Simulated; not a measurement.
# Rh4Sb4, r2SCAN: a self-consistent calculation at fixed positions

Program: an electronic-structure code (development build), plane waves with its own PAW datasets. The cell is a known structure type with other elements put in, at an estimated volume. It was generated, and needn't be a real material.

## Input

Lengths are in Å, energies in eV and positions fractional. Keys for the starting density, mixing and convergence are left out.

```yaml
crystal:
  lattice:
    - [5.246168, 0.0, 0.0]
    - [0.0, 5.223298, 0.0]
    - [2.479649, 0.0, 5.692355]
  atoms:
    - { symbol: Rh, position: [0.2, 0.8501, 0.1006] }
    - { symbol: Rh, position: [0.3, 0.3501, 0.3994] }
    - { symbol: Rh, position: [0.8, 0.1499, 0.8994] }
    - { symbol: Rh, position: [0.7, 0.6499, 0.6006] }
    - { symbol: Sb, position: [0.197, 0.862, 0.606] }
    - { symbol: Sb, position: [0.303, 0.362, 0.894] }
    - { symbol: Sb, position: [0.803, 0.138, 0.394] }
    - { symbol: Sb, position: [0.697, 0.638, 0.106] }
kpoints:
  mp_grid: { grid: [4, 4, 3], shift: [0.5, 0.0, 0.5] }
magnetization:
  spin_polarized: false
scf:
  occupations: { method: fermi_dirac }
  lower_state_search: "off"
hamiltonian:
  pseudopotentials: { kind: paw }
  xc: r2scan
basis:
  ecutwfc: 500
```

## Result

- Free energy: -51658.4919 eV per cell, -6457.3115 eV per atom (its zero depends on the PAW datasets)
- Energy extrapolated to zero smearing: -51658.4057 eV per cell
- Valence electrons: 128
- k-points at the start of the run: 18
- Spin: not polarised

Electrons near each atom are the smooth valence density's integral over a sphere (radii in Å: Rh 1.40, Sb 1.40). The spheres may overlap, only waves up to 11 Å⁻¹ are summed, and the values aren't ionic charges.

| Atom | Electrons |
|---|---|
| Rh 1 | 16.18 |
| Rh 2 | 16.18 |
| Rh 3 | 16.18 |
| Rh 4 | 16.18 |
| Sb 5 | 13.11 |
| Sb 6 | 13.11 |
| Sb 7 | 13.11 |
| Sb 8 | 13.11 |

Long-wave Fourier components of the smooth valence density, as its integral over the cell times exp(-iG·r), in electrons:

| h k l | d, Å | Re | Im |
|---|---|---|---|
| 1 0 1 | 4.718 | -2.19 | 0.00 |
| 0 1 1 | 3.849 | 2.76 | 0.00 |
| 0 1 -1 | 3.849 | 2.76 | 0.00 |
| 1 1 0 | 3.538 | 17.3 | 0.00 |
| 1 -1 0 | 3.538 | 17.3 | 0.00 |
| 1 1 1 | 3.501 | 8.50 | 0.00 |
| 1 -1 1 | 3.501 | -8.50 | 0.00 |
| 1 0 -1 | 3.112 | 5.39 | 0.00 |
| 0 0 2 | 2.846 | 20.4 | 0.00 |
| 1 1 -1 | 2.673 | 5.03 | 0.00 |
| 1 -1 -1 | 2.673 | -5.03 | 0.00 |
| 1 1 2 | 2.626 | -35.2 | 0.00 |
| 1 -1 2 | 2.626 | -35.2 | 0.00 |
| 0 2 0 | 2.612 | -16.7 | 0.00 |

This state isn't known to be the ground state.
